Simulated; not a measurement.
# F6ReRb, PBE with spin-orbit coupling: a self-consistent calculation at fixed positions

Program: an electronic-structure code (development build), plane waves with its own PAW datasets. The cell is a known structure type with other elements put in, at an estimated volume. It was generated, and needn't be a real material.

## Input

Lengths are in Å, energies in eV and positions fractional. Keys for the starting density, mixing and convergence are left out.

```yaml
crystal:
  lattice:
    - [3.897346, 2.250138, 2.693184]
    - [-3.897346, 2.250138, 2.693184]
    - [0.0, -4.500266, 2.693184]
  atoms:
    - { symbol: F, position: [0.1926, 0.9201, 0.2905] }
    - { symbol: F, position: [0.2905, 0.1926, 0.9201] }
    - { symbol: F, position: [0.9201, 0.2905, 0.1926] }
    - { symbol: F, position: [0.8074, 0.0799, 0.7095] }
    - { symbol: F, position: [0.7095, 0.8074, 0.0799] }
    - { symbol: F, position: [0.0799, 0.7095, 0.8074] }
    - { symbol: Re, position: [0.0, 0.0, 0.0] }
    - { symbol: Rb, position: [0.5, 0.5, 0.5] }
kpoints:
  mp_grid: { grid: [4, 4, 4], shift: [0.5, 0.5, 0.5] }
magnetization:
  noncollinear: true
  spin_orbit: true
scf:
  occupations: { method: fermi_dirac }
hamiltonian:
  pseudopotentials: { kind: paw_fr }
  xc: pbe
basis:
  ecutwfc: 420
```

## Result

- Free energy: -19015.3017 eV per cell, -2376.9127 eV per atom (its zero depends on the PAW datasets)
- Energy extrapolated to zero smearing: -19015.1635 eV per cell
- Valence electrons: 66
- k-points at the start of the run: 12
- Spin: spinor wavefunctions, with every site's spin moment under 0.01 μB

Electrons near each atom are the smooth valence density's integral over a sphere (radii in Å: F 0.96, Re 1.40, Rb 1.40). The spheres may overlap, only waves up to 11 Å⁻¹ are summed, and the values aren't ionic charges.

| Atom | Electrons |
|---|---|
| F 1 | 6.76 |
| F 2 | 6.76 |
| F 3 | 6.76 |
| F 4 | 6.76 |
| F 5 | 6.76 |
| F 6 | 6.76 |
| Re 7 | 15.16 |
| Rb 8 | 7.43 |

Long-wave Fourier components of the smooth valence density, as the integral over the cell of the density times exp(-iG·r), in electrons:

| h k l | d, Å | Re | Im |
|---|---|---|---|
| 0 0 1 | 5.180 | 17.7 | 0.00 |
| 0 1 0 | 5.180 | 17.7 | 0.00 |
| 1 0 0 | 5.180 | 17.7 | 0.00 |
| 0 1 -1 | 3.897 | 15.2 | 0.00 |
| 1 0 -1 | 3.897 | 15.2 | 0.00 |
| 1 -1 0 | 3.897 | 15.2 | 0.00 |
| 0 1 1 | 3.466 | 14.1 | 0.00 |
| 1 0 1 | 3.466 | 14.1 | 0.00 |
| 1 1 0 | 3.466 | 14.1 | 0.00 |
| 1 1 -1 | 3.114 | 9.55 | 0.00 |
| 1 -1 1 | 3.114 | 9.55 | 0.00 |
| 1 -1 -1 | 3.114 | 9.55 | 0.00 |
| 1 1 1 | 2.693 | -21.7 | 0.00 |
| 0 0 2 | 2.590 | -0.68 | 0.00 |

A later search on this cell and these settings reached a state 34 meV per atom lower, so the state above isn't the ground state.
